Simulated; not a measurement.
# Cu2ZnSnS4, a composed functional: a self-consistent calculation at fixed positions

Program: an electronic-structure code (development build), plane waves with its own PAW datasets. The cell is strained, with displaced atoms. It was generated, and needn't be a real material.

## Input

Lengths are in Å, energies in eV and positions fractional. Keys for the starting density, mixing and convergence are left out.

```yaml
crystal:
  lattice:
    - [-0.042951, 5.274826, -0.008058]
    - [5.36123, -0.042951, -0.04956]
    - [2.708614, 2.623981, -5.281265]
  atoms:
    - { symbol: Cu, position: [0.003217, 0.056792, 0.994968] }
    - { symbol: Cu, position: [0.701833, 0.187199, 0.55322] }
    - { symbol: Zn, position: [0.277838, 0.776603, 0.481049] }
    - { symbol: Sn, position: [0.510876, 0.529475, 0.980033] }
    - { symbol: S, position: [0.378538, 0.917248, 0.757263] }
    - { symbol: S, position: [0.104758, 0.13853, 0.274765] }
    - { symbol: S, position: [0.894858, 0.335221, 0.762184] }
    - { symbol: S, position: [0.691854, 0.68913, 0.18882] }
kpoints:
  mp_grid: { grid: [4, 4, 4], shift: [0.0, 0.0, 0.5] }
magnetization:
  spin_polarized: false
scf:
  occupations: { method: fermi_dirac }
  lower_state_search: "off"
hamiltonian:
  pseudopotentials: { kind: paw }
  xc: { exchange: { slater: 0.44, rpbe: 0.56 }, correlation: pbe }
basis:
  ecutwfc: 420
```

## Result

- Free energy: -25912.8103 eV per cell, -3239.1013 eV per atom (its zero depends on the PAW datasets)
- Energy extrapolated to zero smearing: -25912.8090 eV per cell
- Valence electrons: 88
- k-points at the start of the run: 32
- Spin: not polarised

Electrons near each atom are the smooth valence density's integral over a sphere (radii in Å: Cu 1.40, Zn 1.40, Sn 1.40, S 1.32). The spheres may overlap, only waves up to 11 Å⁻¹ are summed, and the values aren't ionic charges.

| Atom | Electrons |
|---|---|
| Cu 1 | 19.54 |
| Cu 2 | 19.35 |
| Zn 3 | 11.31 |
| Sn 4 | 12.53 |
| S 5 | 6.20 |
| S 6 | 5.49 |
| S 7 | 5.77 |
| S 8 | 5.55 |

Long-wave Fourier components of the smooth valence density, as its integral over the cell times exp(-iG·r), in electrons:

| h k l | d, Å | Re | Im |
|---|---|---|---|
| 0 0 1 | 5.252 | 3.37 | 6.73 |
| 0 1 1 | 4.811 | 4.69 | 4.13 |
| 0 1 0 | 4.739 | 16.1 | -10.3 |
| 1 0 1 | 4.720 | 6.61 | -6.79 |
| 1 0 0 | 4.707 | 1.47 | 7.59 |
| 1 -1 0 | 3.790 | -0.50 | 9.04 |
| 1 1 1 | 3.729 | 0.53 | -9.24 |
| 1 -1 -1 | 3.089 | 45.2 | 17.3 |
| 1 1 2 | 3.063 | 47.2 | 5.59 |
| 1 -1 1 | 3.058 | 43.9 | -8.21 |
| 1 1 0 | 3.019 | 38.2 | -10.5 |
| 0 1 2 | 2.957 | 2.05 | -8.12 |
| 1 0 2 | 2.921 | 12.9 | 5.70 |
| 1 0 -1 | 2.913 | 16.2 | -0.72 |

This state isn't known to be the ground state.
